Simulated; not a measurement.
# C2Y4, a composed functional: a self-consistent calculation at fixed positions

Program: an electronic-structure code (development build), plane waves with its own PAW datasets. The cell is a known structure type with other elements put in, at an estimated volume, with no exact symmetry. It was generated, and needn't be a real material.

## Input

Lengths are in Å, energies in eV and positions fractional. Keys for the starting density, mixing and convergence are left out.

```yaml
crystal:
  lattice:
    - [5.58906454, 3.14652909, -0.12447534]
    - [-1.87370658, 3.16503669, 0.04777713]
    - [-0.13693225, -2.09794892, 6.1243205]
  atoms:
    - { symbol: C, position: [0.990953, 0.976495, 0.013494] }
    - { symbol: C, position: [0.486252, 0.501842, 0.978903] }
    - { symbol: "Y", position: [0.152887, 0.390341, 0.759287] }
    - { symbol: "Y", position: [0.633023, 0.891796, 0.783978] }
    - { symbol: "Y", position: [0.376566, 0.117963, 0.238812] }
    - { symbol: "Y", position: [0.878837, 0.579961, 0.220859] }
kpoints:
  mp_grid: { grid: [3, 5, 3], shift: [0.5, 0.0, 0.5] }
magnetization:
  spin_polarized: false
scf:
  occupations: { method: fermi_dirac }
  lower_state_search: "off"
hamiltonian:
  pseudopotentials: { kind: paw }
  xc: { exchange: r2scan, correlation: pbesol }
basis:
  ecutwfc: 500
```

## Result

- Free energy: -15973.7835 eV per cell, -2662.2973 eV per atom (its zero depends on the PAW datasets)
- Energy extrapolated to zero smearing: -15973.7453 eV per cell
- Valence electrons: 52
- k-points at the start of the run: 23
- Spin: not polarised

Electrons near each atom are the smooth valence density's integral over a sphere (radii in Å: C 1.06, Y 1.40). The spheres may overlap, only waves up to 11 Å⁻¹ are summed, and the values aren't ionic charges.

| Atom | Electrons |
|---|---|
| C 1 | 3.66 |
| C 2 | 3.72 |
| Y 3 | 8.85 |
| Y 4 | 8.88 |
| Y 5 | 8.76 |
| Y 6 | 8.86 |

Long-wave Fourier components of the smooth valence density, as its integral over the cell times exp(-iG·r), in electrons:

| h k l | d, Å | Re | Im |
|---|---|---|---|
| 1 0 0 | 6.273 | -0.77 | -0.88 |
| 0 0 1 | 6.122 | 12.0 | 0.15 |
| 1 0 -1 | 4.924 | -0.81 | 2.84 |
| 1 0 1 | 3.986 | 0.42 | -0.17 |
| 0 1 0 | 3.546 | -0.87 | -0.68 |
| 0 1 -1 | 3.497 | 1.09 | 1.20 |
| 1 -1 0 | 3.192 | 3.41 | 0.32 |
| 2 0 0 | 3.136 | 3.03 | 1.15 |
| 1 1 -1 | 3.113 | 6.03 | 0.53 |
| 2 0 -1 | 3.062 | -15.7 | 3.30 |
| 0 0 2 | 3.061 | -15.0 | 0.44 |
| 1 0 -2 | 3.009 | 0.64 | 3.99 |
| 1 -1 1 | 2.999 | -15.7 | 2.25 |
| 1 1 0 | 2.991 | -15.3 | 1.41 |

This state isn't known to be the ground state.
